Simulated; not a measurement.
# Y3Li, a composed functional: a self-consistent calculation at fixed positions

Program: an electronic-structure code (development build), plane waves with its own PAW datasets. The system is an isolated atom, molecule or cluster in a periodic box.

## Input

Lengths are in Å, energies in eV and positions fractional. Keys for the starting density, mixing and convergence are left out.

```yaml
crystal:
  lattice:
    - [15.417224, 0.0, 0.0]
    - [0.0, 15.417224, 0.0]
    - [0.0, 0.0, 15.417224]
  atoms:
    - { symbol: "Y", position: [0.349744728, 0.5912078, 0.466727791] }
    - { symbol: "Y", position: [0.5, 0.362042474, 0.391148203] }
    - { symbol: "Y", position: [0.650255272, 0.5912078, 0.466727791] }
    - { symbol: Li, position: [0.5, 0.5, 0.5] }
kpoints:
  mp_grid: { grid: [1, 1, 1], shift: [0.0, 0.0, 0.0] }
magnetization:
  spin_polarized: false
scf:
  occupations: { method: fermi_dirac }
  lower_state_search: "off"
hamiltonian:
  pseudopotentials: { kind: paw }
  xc: { exchange: { slater: 0.8, pbe: 0.2 }, correlation: pbe }
basis:
  ecutwfc: 420
```

## Result

- Free energy: -11379.0183 eV per cell, -2844.7546 eV per atom (its zero depends on the PAW datasets)
- Energy extrapolated to zero smearing: -11378.7332 eV per cell
- Valence electrons: 36
- k-points at the start of the run: 1
- Spin: not polarised

Electrons near each atom are the smooth valence density's integral over a sphere (radii in Å: Y 1.40, Li 1.40). The spheres may overlap, only waves up to 11 Å⁻¹ are summed, and the values aren't ionic charges.

| Atom | Electrons |
|---|---|
| Y 1 | 8.70 |
| Y 2 | 8.71 |
| Y 3 | 8.70 |
| Li 4 | 2.76 |

Long-wave Fourier components of the smooth valence density, as its integral over the cell times exp(-iG·r), in electrons:

| h k l | d, Å | Re | Im |
|---|---|---|---|
| 0 0 1 | 15.417 | -31.8 | -11.0 |
| 0 1 0 | 15.417 | -27.6 | 3.35 |
| 1 0 0 | 15.417 | -26.0 | 0.00 |
| 0 1 1 | 10.902 | 22.2 | 3.02 |
| 0 1 -1 | 10.902 | 27.3 | -12.4 |
| 1 0 1 | 10.902 | 22.5 | 8.82 |
| 1 0 -1 | 10.902 | 22.5 | -8.82 |
| 1 1 0 | 10.902 | 19.7 | 1.18 |
| 1 -1 0 | 10.902 | 19.7 | -1.18 |
| 1 1 1 | 8.901 | -14.0 | -5.66 |
| 1 1 -1 | 8.901 | -20.6 | 6.37 |
| 1 -1 1 | 8.901 | -20.6 | -6.37 |
| 1 -1 -1 | 8.901 | -14.0 | 5.66 |
| 0 0 2 | 7.709 | 21.8 | 16.8 |

This state isn't known to be the ground state.
